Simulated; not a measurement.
# Nd4Mg8, PBE: a self-consistent calculation at fixed positions

Program: an electronic-structure code (development build), plane waves with its own PAW datasets. The cell matches entry 1537775 of the Crystallography Open Database, at 0.960 times its volume per atom.

## Input

Lengths are in Å, energies in eV and positions fractional. Keys for the starting density, mixing and convergence are left out.

```yaml
crystal:
  lattice:
    - [0.0, 8.55488626, 8.55488626]
    - [4.27744313, 0.0, 4.27744313]
    - [4.27744313, 4.27744313, 0.0]
  atoms:
    - { symbol: Nd, position: [0.0, 0.0, 0.0], spin: 3.0 }
    - { symbol: Nd, position: [0.5, 0.0, 0.0], spin: 3.0 }
    - { symbol: Nd, position: [0.125, 0.25, 0.25], spin: 3.0 }
    - { symbol: Nd, position: [0.625, 0.25, 0.25], spin: 3.0 }
    - { symbol: Mg, position: [0.3125, 0.625, 0.625] }
    - { symbol: Mg, position: [0.8125, 0.625, 0.625] }
    - { symbol: Mg, position: [0.0625, 0.625, 0.625] }
    - { symbol: Mg, position: [0.5625, 0.625, 0.625] }
    - { symbol: Mg, position: [0.3125, 0.625, 0.125] }
    - { symbol: Mg, position: [0.8125, 0.625, 0.125] }
    - { symbol: Mg, position: [0.3125, 0.125, 0.625] }
    - { symbol: Mg, position: [0.8125, 0.125, 0.625] }
kpoints:
  mp_grid: { grid: [2, 4, 4], shift: [0.0, 0.0, 0.0] }
magnetization:
  spin_polarized: true
scf:
  occupations: { method: fermi_dirac }
hamiltonian:
  pseudopotentials: { kind: paw }
  xc: pbe
basis:
  ecutwfc: 420
```

## Result

- Free energy: -44715.5261 eV per cell, -3726.2938 eV per atom (its zero depends on the PAW datasets)
- Energy extrapolated to zero smearing: -44715.1014 eV per cell
- Valence electrons: 136
- k-points at the start of the run: 20 (the crystal's symmetry wasn't imposed)
- Spin: collinear
- Total spin moment of the cell: about 16.2 μB

Electrons near each atom are the smooth valence density's integral over a sphere (radii in Å: Nd 1.40, Mg 1.40). The spheres may overlap, only waves up to 11 Å⁻¹ are summed, and the values aren't ionic charges. The spin moments are the program's own, from other spheres that don't overlap.

| Atom | Electrons | Spin moment, μB |
|---|---|---|
| Nd 1 | 11.57 | 3.63 |
| Nd 2 | 11.57 | 3.63 |
| Nd 3 | 11.57 | 3.63 |
| Nd 4 | 11.57 | 3.63 |
| Mg 5 | 8.98 | 0.03 |
| Mg 6 | 8.98 | 0.03 |
| Mg 7 | 8.98 | 0.03 |
| Mg 8 | 8.98 | 0.03 |
| Mg 9 | 8.98 | 0.03 |
| Mg 10 | 8.98 | 0.03 |
| Mg 11 | 8.98 | 0.03 |
| Mg 12 | 8.98 | 0.03 |

Long-wave Fourier components of the smooth valence density, as its integral over the cell times exp(-iG·r), in electrons:

| h k l | d, Å | Re | Im |
|---|---|---|---|
| 0 0 1 | 4.939 | -3.78 | 3.78 |
| 0 1 0 | 4.939 | -3.78 | 3.78 |
| 2 0 0 | 4.939 | -3.78 | 3.78 |
| 2 1 1 | 4.939 | -3.78 | -3.78 |
| 0 1 -1 | 3.025 | 26.5 | 0.00 |
| 2 0 -1 | 3.025 | 26.5 | 0.00 |
| 2 1 2 | 3.025 | 26.5 | 0.00 |
| 2 2 1 | 3.025 | 26.5 | 0.00 |
| 2 -1 0 | 3.025 | 26.5 | 0.00 |
| 4 1 1 | 3.025 | 26.5 | 0.00 |
| 0 1 2 | 2.579 | 29.4 | 29.4 |
| 0 2 1 | 2.579 | 29.4 | 29.4 |
| 2 0 2 | 2.579 | 29.4 | 29.4 |
| 2 1 -1 | 2.579 | 29.4 | -29.4 |

This state isn't known to be the ground state. An open f shell has many self-consistent states, and a run often ends in a higher one.
